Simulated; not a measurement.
# In3, BLYP: a self-consistent calculation at fixed positions

Program: an electronic-structure code (development build), plane waves with its own PAW datasets. The cell is a crystal's, with a point defect. It was generated, and needn't be a real material.

## Input

Lengths are in Å, energies in eV and positions fractional. Keys for the starting density, mixing and convergence are left out.

```yaml
crystal:
  lattice:
    - [4.526284, -0.011644, 0.017676]
    - [-0.011644, 4.538321, 0.029481]
    - [0.017676, 0.029481, 4.522186]
  atoms:
    - { symbol: In, position: [0.003953, 0.512258, 0.5225] }
    - { symbol: In, position: [0.457225, 0.01673, 0.493804] }
    - { symbol: In, position: [0.510759, 0.52341, 0.00799] }
kpoints:
  mp_grid: { grid: [4, 4, 4], shift: [0.5, 0.5, 0.5] }
magnetization:
  spin_polarized: false
scf:
  occupations: { method: fermi_dirac }
  lower_state_search: "off"
hamiltonian:
  pseudopotentials: { kind: paw }
  xc: blyp
basis:
  ecutwfc: 420
```

## Result

- Free energy: -16841.4088 eV per cell, -5613.8029 eV per atom (its zero depends on the PAW datasets)
- Energy extrapolated to zero smearing: -16841.3733 eV per cell
- Valence electrons: 39
- k-points at the start of the run: 32
- Spin: not polarised

Electrons near each atom are the smooth valence density's integral over a sphere (radii in Å: In 1.40). The spheres may overlap, only waves up to 11 Å⁻¹ are summed, and the values aren't ionic charges.

| Atom | Electrons |
|---|---|
| In 1 | 11.43 |
| In 2 | 11.42 |
| In 3 | 11.42 |

Long-wave Fourier components of the smooth valence density, as its integral over the cell times exp(-iG·r), in electrons:

| h k l | d, Å | Re | Im |
|---|---|---|---|
| 0 1 0 | 4.538 | -9.86 | 1.18 |
| 1 0 0 | 4.526 | -9.55 | -2.21 |
| 0 0 1 | 4.522 | -9.83 | 0.51 |
| 0 1 1 | 3.224 | -8.00 | 0.36 |
| 1 -1 0 | 3.213 | -7.43 | -2.69 |
| 1 0 1 | 3.212 | -8.17 | 4.69 |
| 1 1 0 | 3.196 | -7.97 | -2.18 |
| 1 0 -1 | 3.186 | -8.06 | 1.03 |
| 0 1 -1 | 3.182 | -7.80 | 2.41 |
| 1 1 1 | 2.628 | 19.4 | -2.00 |
| 1 -1 -1 | 2.624 | 19.3 | 4.31 |
| 1 -1 1 | 2.615 | 19.2 | 2.26 |
| 1 1 -1 | 2.592 | 19.5 | 0.00 |
| 0 2 0 | 2.269 | 16.4 | -3.66 |

This state isn't known to be the ground state.
